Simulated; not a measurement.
# Sn4F6, HSE06: a self-consistent calculation at fixed positions

Program: an electronic-structure code (development build), plane waves with its own PAW datasets. The cell is a known structure type with other elements put in, at an estimated volume. It was generated, and needn't be a real material.

## Input

Lengths are in Å, energies in eV and positions fractional. Keys for the starting density, mixing and convergence are left out.

```yaml
crystal:
  lattice:
    - [0.0, 3.487528, 0.0]
    - [7.012721, -1.743764, 0.0]
    - [1.591544, 0.0, -6.464989]
  atoms:
    - { symbol: Sn, position: [0.0905, 0.181, 0.2054] }
    - { symbol: Sn, position: [0.9095, 0.819, 0.7946] }
    - { symbol: Sn, position: [0.65866, 0.31732, 0.68598] }
    - { symbol: Sn, position: [0.34134, 0.68268, 0.31402] }
    - { symbol: F, position: [0.1645, 0.329, 0.8902] }
    - { symbol: F, position: [0.8355, 0.671, 0.1098] }
    - { symbol: F, position: [0.1733, 0.3466, 0.4368] }
    - { symbol: F, position: [0.8267, 0.6534, 0.5632] }
    - { symbol: F, position: [0.4959, 0.9918, 0.7434] }
    - { symbol: F, position: [0.5041, 0.0082, 0.2566] }
kpoints:
  mp_grid: { grid: [3, 2, 2], shift: [0, 0, 0] }
magnetization:
  spin_polarized: false
scf:
  occupations: { method: fermi_dirac }
hamiltonian:
  pseudopotentials: { kind: paw }
  xc: hse06
basis:
  ecutwfc: 420
```

## Result

The hybrid ran on the mesh above. Its free energy and density were then corrected to a 5×3×3 mesh, by adding the change that a PBE run showed between the two meshes.

- Free energy: -28955.3541 eV per cell, -2895.5354 eV per atom (its zero depends on the PAW datasets)
- Valence electrons: 98
- k-points at the start of the run: 8
- Spin: not polarised

Electrons near each atom are the smooth valence density's integral over a sphere (radii in Å: Sn 1.40, F 0.96). The spheres may overlap, only waves up to 11 Å⁻¹ are summed, and the values aren't ionic charges.

| Atom | Electrons |
|---|---|
| Sn 1 | 12.34 |
| Sn 2 | 12.34 |
| Sn 3 | 12.20 |
| Sn 4 | 12.20 |
| F 5 | 6.80 |
| F 6 | 6.80 |
| F 7 | 6.80 |
| F 8 | 6.80 |
| F 9 | 6.82 |
| F 10 | 6.82 |

Long-wave Fourier components of the smooth valence density, as its integral over the cell times exp(-iG·r), in electrons:

| h k l | d, Å | Re | Im |
|---|---|---|---|
| 0 1 0 | 6.809 | -0.46 | 0.00 |
| 0 0 1 | 6.465 | -5.29 | 0.00 |
| 0 1 1 | 5.373 | 9.43 | 0.00 |
| 0 1 -1 | 4.213 | 5.41 | 0.00 |
| 0 2 0 | 3.405 | -22.3 | 0.00 |
| 1 0 0 | 3.378 | 5.04 | 0.00 |
| 1 -1 0 | 3.378 | 5.03 | 0.00 |
| 0 2 1 | 3.362 | -28.4 | 0.00 |
| 0 1 2 | 3.235 | -21.3 | 0.00 |
| 0 0 2 | 3.232 | -27.6 | 0.00 |
| 1 0 1 | 3.070 | -11.3 | 0.00 |
| 1 -1 -1 | 3.070 | -11.3 | 0.00 |
| 1 0 -1 | 2.924 | 25.2 | 0.00 |
| 1 -1 1 | 2.924 | 25.2 | 0.00 |

This state isn't known to be the ground state.
